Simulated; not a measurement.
# Bi4Cu4, r2SCAN: a self-consistent calculation at fixed positions

Program: an electronic-structure code (development build), plane waves with its own PAW datasets. The cell matches entry 4002817 of the Crystallography Open Database, at 1.027 times its volume per atom.

## Input

Lengths are in Å, energies in eV and positions fractional. Keys for the starting density, mixing and convergence are left out.

```yaml
crystal:
  lattice:
    - [5.23584356, 0.0, 0.0]
    - [0.0, 4.26899343, 0.0]
    - [0.0, 0.0, 7.93758525]
  atoms:
    - { symbol: Bi, position: [0.25, 0.5, 0.18132] }
    - { symbol: Bi, position: [0.75, 0.5, 0.81868] }
    - { symbol: Cu, position: [0.25, 0.0, 0.41838] }
    - { symbol: Cu, position: [0.75, 0.0, 0.58162] }
    - { symbol: Bi, position: [0.25, 0.0, 0.75927] }
    - { symbol: Bi, position: [0.75, 0.0, 0.24073] }
    - { symbol: Cu, position: [0.0, 0.5, 0.5] }
    - { symbol: Cu, position: [0.5, 0.5, 0.5] }
kpoints:
  mp_grid: { grid: [4, 4, 3], shift: [0.5, 0.5, 0.0] }
magnetization:
  spin_polarized: false
scf:
  occupations: { method: methfessel_paxton, width: 0.0257 }
  lower_state_search: "off"
hamiltonian:
  pseudopotentials: { kind: paw }
  xc: r2scan
basis:
  ecutwfc: 500
```

## Result

- Free energy: -76168.4750 eV per cell, -9521.0594 eV per atom (its zero depends on the PAW datasets)
- Energy extrapolated to zero smearing: -76168.4750 eV per cell
- Valence electrons: 136
- k-points at the start of the run: 8
- Spin: not polarised

Electrons near each atom are the smooth valence density's integral over a sphere (radii in Å: Bi 1.40, Cu 1.40). The spheres may overlap, only waves up to 11 Å⁻¹ are summed, and the values aren't ionic charges.

| Atom | Electrons |
|---|---|
| Bi 1 | 12.78 |
| Bi 2 | 12.78 |
| Cu 3 | 18.61 |
| Cu 4 | 18.61 |
| Bi 5 | 12.76 |
| Bi 6 | 12.76 |
| Cu 7 | 18.57 |
| Cu 8 | 18.57 |

Long-wave Fourier components of the smooth valence density, as its integral over the cell times exp(-iG·r), in electrons:

| h k l | d, Å | Re | Im |
|---|---|---|---|
| 0 0 1 | 7.938 | -55.3 | 0.00 |
| 1 0 1 | 4.371 | -14.4 | 0.00 |
| 1 0 -1 | 4.371 | 14.4 | 0.00 |
| 0 1 0 | 4.269 | -0.03 | 0.00 |
| 0 0 2 | 3.969 | 16.0 | 0.00 |
| 0 1 1 | 3.760 | -2.89 | 0.00 |
| 0 1 -1 | 3.760 | -2.89 | 0.00 |
| 1 0 2 | 3.163 | 14.8 | 0.00 |
| 1 0 -2 | 3.163 | -14.8 | 0.00 |
| 1 1 1 | 3.054 | 16.2 | 0.00 |
| 1 1 -1 | 3.054 | -16.2 | 0.00 |
| 1 -1 1 | 3.054 | 16.2 | 0.00 |
| 1 -1 -1 | 3.054 | -16.2 | 0.00 |
| 0 1 2 | 2.907 | -19.0 | 0.00 |

This state isn't known to be the ground state.
